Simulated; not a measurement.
# InCs2Cl5RhNa, r2SCAN: a self-consistent calculation at fixed positions

Program: an electronic-structure code (development build), plane waves with its own PAW datasets. The cell is a crystal's, with a point defect. It was generated, and needn't be a real material.

## Input

Lengths are in Å, energies in eV and positions fractional. Keys for the starting density, mixing and convergence are left out.

```yaml
crystal:
  lattice:
    - [0.017415, 5.015263, 5.05714]
    - [5.07747, 0.036279, 5.038275]
    - [5.100233, 5.019161, 0.013517]
  atoms:
    - { symbol: In, position: [0.496043, 0.499088, 0.475746] }
    - { symbol: Cs, position: [0.233033, 0.290574, 0.246619] }
    - { symbol: Cs, position: [0.782131, 0.739657, 0.748847] }
    - { symbol: Cl, position: [0.708097, 0.290547, 0.257664] }
    - { symbol: Cl, position: [0.271047, 0.706099, 0.267923] }
    - { symbol: Rh, position: [0.277903, 0.780387, 0.700462] }
    - { symbol: Cl, position: [0.746338, 0.232428, 0.765525] }
    - { symbol: Cl, position: [0.260786, 0.25425, 0.725844] }
    - { symbol: Cl, position: [0.738225, 0.750771, 0.236121] }
    - { symbol: Na, position: [0.012554, 0.064129, 0.95066] }
kpoints:
  mp_grid: { grid: [3, 3, 3], shift: [0.5, 0.0, 0.0] }
magnetization:
  spin_polarized: false
scf:
  occupations: { method: fermi_dirac }
  lower_state_search: "off"
hamiltonian:
  pseudopotentials: { kind: paw }
  xc: r2scan
basis:
  ecutwfc: 500
```

## Result

- Free energy: -30315.0961 eV per cell, -3031.5096 eV per atom (its zero depends on the PAW datasets)
- Energy extrapolated to zero smearing: -30315.0239 eV per cell
- Valence electrons: 92
- k-points at the start of the run: 14
- Spin: not polarised

Electrons near each atom are the smooth valence density's integral over a sphere (radii in Å: In 1.40, Cs 1.40, Cl 1.28, Rh 1.40, Na 1.40). The spheres may overlap, only waves up to 11 Å⁻¹ are summed, and the values aren't ionic charges.

| Atom | Electrons |
|---|---|
| In 1 | 11.99 |
| Cs 2 | 6.70 |
| Cs 3 | 6.69 |
| Cl 4 | 6.43 |
| Cl 5 | 6.43 |
| Rh 6 | 16.09 |
| Cl 7 | 6.27 |
| Cl 8 | 6.36 |
| Cl 9 | 6.26 |
| Na 10 | 8.68 |

Long-wave Fourier components of the smooth valence density, as its integral over the cell times exp(-iG·r), in electrons:

| h k l | d, Å | Re | Im |
|---|---|---|---|
| 1 1 1 | 5.845 | -2.82 | 5.79 |
| 0 0 1 | 5.824 | -8.33 | 9.22 |
| 1 0 0 | 5.819 | -6.77 | -9.98 |
| 0 1 0 | 5.789 | -5.23 | 5.82 |
| 0 1 1 | 5.080 | 9.04 | 3.82 |
| 1 1 0 | 5.041 | 24.5 | -5.05 |
| 1 0 1 | 4.999 | 25.9 | 10.2 |
| 1 0 -1 | 3.580 | 8.00 | 1.65 |
| 1 1 2 | 3.577 | 6.65 | 2.68 |
| 1 2 1 | 3.576 | 5.84 | 1.26 |
| 2 1 1 | 3.561 | 21.9 | -3.94 |
| 1 -1 0 | 3.549 | 7.12 | 2.83 |
| 0 1 -1 | 3.538 | 19.7 | -14.9 |
| 1 2 2 | 3.064 | 0.73 | -11.5 |

This state isn't known to be the ground state.
